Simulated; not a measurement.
# Ga6Au10, PBE: a self-consistent calculation at fixed positions

Program: an electronic-structure code (development build), plane waves with its own PAW datasets. The cell is a known structure type with other elements put in, then strained and with its atoms displaced. It was generated, and needn't be a real material.

## Input

Lengths are in Å, energies in eV and positions fractional. Keys for the starting density, mixing and convergence are left out.

```yaml
crystal:
  lattice:
    - [5.707541, 0.052217, 0.123872]
    - [0.101255, 11.418588, -0.049715]
    - [0.092104, -0.019063, 4.235218]
  atoms:
    - { symbol: Ga, position: [0.328326, 0.374319, 0.496638] }
    - { symbol: Ga, position: [0.697724, 0.596612, 0.524159] }
    - { symbol: Ga, position: [0.821442, 0.103444, 0.495456] }
    - { symbol: Ga, position: [0.196602, 0.895109, 0.479595] }
    - { symbol: Au, position: [0.012941, 0.500477, 0.034117] }
    - { symbol: Au, position: [0.512722, 0.99544, 0.016956] }
    - { symbol: Ga, position: [0.014834, 0.99933, 0.95546] }
    - { symbol: Ga, position: [0.467077, 0.506989, 0.955052] }
    - { symbol: Au, position: [0.358928, 0.129934, 0.514953] }
    - { symbol: Au, position: [0.682931, 0.828372, 0.57863] }
    - { symbol: Au, position: [0.827956, 0.343007, 0.495597] }
    - { symbol: Au, position: [0.173257, 0.652803, 0.54359] }
    - { symbol: Au, position: [0.080966, 0.227557, 0.017385] }
    - { symbol: Au, position: [0.919369, 0.757825, 0.998031] }
    - { symbol: Au, position: [0.626427, 0.269206, 0.973215] }
    - { symbol: Au, position: [0.420273, 0.741834, 0.00786] }
kpoints:
  mp_grid: { grid: [3, 2, 4], shift: [0.0, 0.0, 0.5] }
magnetization:
  spin_polarized: false
scf:
  occupations: { method: fermi_dirac }
  lower_state_search: "off"
hamiltonian:
  pseudopotentials: { kind: paw }
  xc: pbe
basis:
  ecutwfc: 420
```

## Result

- Free energy: -154189.7982 eV per cell, -9636.8624 eV per atom (its zero depends on the PAW datasets)
- Energy extrapolated to zero smearing: -154189.7152 eV per cell
- Valence electrons: 268
- k-points at the start of the run: 12
- Spin: not polarised

Electrons near each atom are the smooth valence density's integral over a sphere (radii in Å: Ga 1.40, Au 1.40). The spheres may overlap, only waves up to 11 Å⁻¹ are summed, and the values aren't ionic charges.

| Atom | Electrons |
|---|---|
| Ga 1 | 11.89 |
| Ga 2 | 11.97 |
| Ga 3 | 12.00 |
| Ga 4 | 11.96 |
| Au 5 | 17.82 |
| Au 6 | 17.84 |
| Ga 7 | 12.12 |
| Ga 8 | 12.10 |
| Au 9 | 17.89 |
| Au 10 | 18.08 |
| Au 11 | 18.00 |
| Au 12 | 17.92 |
| Au 13 | 17.93 |
| Au 14 | 18.05 |
| Au 15 | 18.00 |
| Au 16 | 18.01 |

Long-wave Fourier components of the smooth valence density, as its integral over the cell times exp(-iG·r), in electrons:

| h k l | d, Å | Re | Im |
|---|---|---|---|
| 0 1 0 | 11.417 | 1.69 | 2.31 |
| 0 2 0 | 5.708 | -20.9 | -3.04 |
| 1 0 0 | 5.703 | 0.86 | 2.80 |
| 1 1 0 | 5.139 | -5.12 | -2.35 |
| 1 -1 0 | 5.065 | -14.2 | -0.04 |
| 0 0 1 | 4.232 | 9.42 | 13.1 |
| 1 2 0 | 4.072 | -17.2 | -12.0 |
| 1 -2 0 | 3.998 | 12.6 | -8.03 |
| 0 1 -1 | 3.981 | 7.57 | 2.07 |
| 0 1 1 | 3.956 | -7.65 | 3.53 |
| 0 3 0 | 3.806 | 3.90 | -5.52 |
| 1 0 1 | 3.472 | -2.23 | -7.04 |
| 0 2 -1 | 3.415 | 0.21 | 5.32 |
| 0 2 1 | 3.384 | 3.20 | -1.62 |

This state isn't known to be the ground state.
